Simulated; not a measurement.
# Cd2O2Br2, revPBE: a self-consistent calculation at fixed positions

Program: an electronic-structure code (development build), plane waves with its own PAW datasets. The cell is a known structure type with other elements put in, at an estimated volume. It was generated, and needn't be a real material.

## Input

Lengths are in Å, energies in eV and positions fractional. Keys for the starting density, mixing and convergence are left out.

```yaml
crystal:
  lattice:
    - [3.688537, 0.0, 0.0]
    - [0.0, 3.28953, 0.0]
    - [0.0, 0.0, 7.879022]
  atoms:
    - { symbol: Cd, position: [0.0, 0.5, 0.113] }
    - { symbol: Cd, position: [0.5, 0.0, 0.887] }
    - { symbol: O, position: [0.0, 0.0, 0.98] }
    - { symbol: O, position: [0.5, 0.5, 0.02] }
    - { symbol: Br, position: [0.0, 0.0, 0.336] }
    - { symbol: Br, position: [0.5, 0.5, 0.664] }
kpoints:
  mp_grid: { grid: [5, 6, 3], shift: [0.5, 0.0, 0.0] }
magnetization:
  spin_polarized: false
scf:
  occupations: { method: fermi_dirac }
  lower_state_search: "off"
hamiltonian:
  pseudopotentials: { kind: paw }
  xc: revpbe
basis:
  ecutwfc: 420
```

## Result

- Free energy: -23224.9428 eV per cell, -3870.8238 eV per atom (its zero depends on the PAW datasets)
- Energy extrapolated to zero smearing: -23224.8517 eV per cell
- Valence electrons: 66
- k-points at the start of the run: 24
- Spin: not polarised

Electrons near each atom are the smooth valence density's integral over a sphere (radii in Å: Cd 1.40, O 0.95, Br 1.40). The spheres may overlap, only waves up to 11 Å⁻¹ are summed, and the values aren't ionic charges.

| Atom | Electrons |
|---|---|
| Cd 1 | 19.91 |
| Cd 2 | 19.91 |
| O 3 | 5.90 |
| O 4 | 5.90 |
| Br 5 | 6.26 |
| Br 6 | 6.26 |

Long-wave Fourier components of the smooth valence density, as its integral over the cell times exp(-iG·r), in electrons:

| h k l | d, Å | Re | Im |
|---|---|---|---|
| 0 0 1 | 7.879 | 33.3 | 0.00 |
| 0 0 2 | 3.939 | 10.5 | 0.00 |
| 1 0 1 | 3.341 | 0.00 | -23.3 |
| 1 0 -1 | 3.341 | 0.00 | 23.3 |
| 0 1 1 | 3.036 | 0.00 | 13.7 |
| 0 1 -1 | 3.036 | 0.00 | -13.7 |
| 1 0 2 | 2.692 | 0.00 | -18.6 |
| 1 0 -2 | 2.692 | 0.00 | 18.6 |
| 0 0 3 | 2.626 | -1.12 | 0.00 |
| 0 1 2 | 2.525 | 0.00 | 28.8 |
| 0 1 -2 | 2.525 | 0.00 | -28.8 |
| 1 1 0 | 2.455 | -11.7 | 0.00 |
| 1 -1 0 | 2.455 | -11.7 | 0.00 |
| 1 1 1 | 2.344 | -10.9 | 0.00 |

This state isn't known to be the ground state.
